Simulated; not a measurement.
# N2Ce3C, r2SCAN: a self-consistent calculation at fixed positions

Program: an electronic-structure code (development build), plane waves with its own PAW datasets. The system is an isolated atom, molecule or cluster in a periodic box.

## Input

Lengths are in Å, energies in eV and positions fractional. Keys for the starting density, mixing and convergence are left out.

```yaml
crystal:
  lattice:
    - [16.129247, 0.0, 0.0]
    - [0.0, 16.129247, 0.0]
    - [0.0, 0.0, 16.129247]
  atoms:
    - { symbol: "N", position: [0.380746179, 0.40883194, 0.5] }
    - { symbol: Ce, position: [0.531186975, 0.59866923, 0.619324991] }
    - { symbol: Ce, position: [0.642361269, 0.431675886, 0.5] }
    - { symbol: "N", position: [0.5, 0.5, 0.5] }
    - { symbol: C, position: [0.440373089, 0.45441597, 0.5] }
    - { symbol: Ce, position: [0.531186975, 0.59866923, 0.380675009] }
kpoints:
  mp_grid: { grid: [1, 1, 1], shift: [0.0, 0.0, 0.0] }
magnetization:
  spin_polarized: false
scf:
  occupations: { method: fermi_dirac }
hamiltonian:
  pseudopotentials: { kind: paw }
  xc: r2scan
basis:
  ecutwfc: 500
```

## Result

- Free energy: -20781.1997 eV per cell, -3463.5333 eV per atom (its zero depends on the PAW datasets)
- Energy extrapolated to zero smearing: -20780.6044 eV per cell
- Valence electrons: 50
- k-points at the start of the run: 1
- Spin: not polarised

Electrons near each atom are the smooth valence density's integral over a sphere (radii in Å: N 1.02, Ce 1.40, C 1.06). The spheres may overlap, only waves up to 11 Å⁻¹ are summed, and the values aren't ionic charges.

| Atom | Electrons |
|---|---|
| N 1 | 5.19 |
| Ce 2 | 9.26 |
| Ce 3 | 9.27 |
| N 4 | 5.44 |
| C 5 | 5.40 |
| Ce 6 | 9.26 |

Long-wave Fourier components of the smooth valence density, as its integral over the cell times exp(-iG·r), in electrons:

| h k l | d, Å | Re | Im |
|---|---|---|---|
| 0 0 1 | 16.129 | -42.3 | 0.00 |
| 0 1 0 | 16.129 | -42.1 | 4.54 |
| 1 0 0 | 16.129 | -41.9 | 8.32 |
| 0 1 1 | 11.405 | 36.0 | -1.04 |
| 0 1 -1 | 11.405 | 36.0 | -1.04 |
| 1 0 1 | 11.405 | 34.9 | -6.73 |
| 1 0 -1 | 11.405 | 34.9 | -6.73 |
| 1 1 0 | 11.405 | 33.9 | -13.6 |
| 1 -1 0 | 11.405 | 36.6 | -0.55 |
| 1 1 1 | 9.312 | -28.9 | 8.89 |
| 1 1 -1 | 9.312 | -28.9 | 8.89 |
| 1 -1 1 | 9.312 | -30.5 | 2.62 |
| 1 -1 -1 | 9.312 | -30.5 | 2.62 |
| 0 0 2 | 8.065 | 25.4 | 0.00 |

This state isn't known to be the ground state.
